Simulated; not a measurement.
# Re2O4, PBE +U: a self-consistent calculation at fixed positions

Program: an electronic-structure code (development build), plane waves with its own PAW datasets. The cell is a known structure type with other elements put in, at an estimated volume. It was generated, and needn't be a real material.

## Input

Lengths are in Å, energies in eV and positions fractional. Keys for the starting density, mixing and convergence are left out.

```yaml
crystal:
  lattice:
    - [4.73812233, 0.0, 0.0]
    - [0.0, 4.73812233, 0.0]
    - [0.0, 0.0, 3.11461266]
  atoms:
    - { symbol: Re, position: [0.0, 0.0, 0.0], spin: 3.0 }
    - { symbol: Re, position: [0.5, 0.5, 0.5], spin: 3.0 }
    - { symbol: O, position: [0.304, 0.304, 0.0] }
    - { symbol: O, position: [0.696, 0.696, 0.0] }
    - { symbol: O, position: [0.804, 0.196, 0.5] }
    - { symbol: O, position: [0.196, 0.804, 0.5] }
kpoints:
  mp_grid: { grid: [4, 4, 6], shift: [0.0, 0.0, 0.0] }
magnetization:
  spin_polarized: true
scf:
  occupations: { method: fermi_dirac }
hamiltonian:
  pseudopotentials: { kind: paw }
  xc: pbe
  hubbard:
    projectors: all-electron-ortho-atomic
    sites: [{ species: Re, l: d, u_eff: 3.31 }]
basis:
  ecutwfc: 420
```

## Result

- Free energy: -23997.9077 eV per cell, -3999.6513 eV per atom (its zero depends on the PAW datasets)
- Energy extrapolated to zero smearing: -23997.9065 eV per cell
- Valence electrons: 54
- k-points at the start of the run: 52 (the crystal's symmetry wasn't imposed)
- Spin: collinear
- Total spin moment of the cell: about 0.0 μB

Electrons near each atom are the smooth valence density's integral over a sphere (radii in Å: Re 1.40, O 0.95). The spheres may overlap, only waves up to 11 Å⁻¹ are summed, and the values aren't ionic charges. The spin moments are the program's own, from other spheres that don't overlap.

| Atom | Electrons | Spin moment, μB |
|---|---|---|
| Re 1 | 13.86 | -1.46 |
| Re 2 | 13.86 | 1.46 |
| O 3 | 5.80 | 0.05 |
| O 4 | 5.80 | 0.05 |
| O 5 | 5.80 | -0.05 |
| O 6 | 5.80 | -0.05 |

Long-wave Fourier components of the smooth valence density, as its integral over the cell times exp(-iG·r), in electrons:

| h k l | d, Å | Re | Im |
|---|---|---|---|
| 1 1 0 | 3.350 | 19.9 | 0.00 |
| 1 -1 0 | 3.350 | 19.9 | 0.00 |
| 0 1 1 | 2.603 | 8.43 | 0.00 |
| 0 1 -1 | 2.603 | 8.43 | 0.00 |
| 1 0 1 | 2.603 | 8.43 | 0.00 |
| 1 0 -1 | 2.603 | 8.43 | 0.00 |
| 0 2 0 | 2.369 | 0.76 | 0.00 |
| 2 0 0 | 2.369 | 0.76 | 0.00 |
| 1 1 1 | 2.281 | -12.7 | 0.00 |
| 1 1 -1 | 2.281 | -12.7 | 0.00 |
| 1 -1 1 | 2.281 | 12.7 | 0.00 |
| 1 -1 -1 | 2.281 | 12.7 | 0.00 |
| 1 2 0 | 2.119 | 7.75 | 0.00 |
| 1 -2 0 | 2.119 | -7.74 | 0.00 |

This state isn't known to be the ground state.
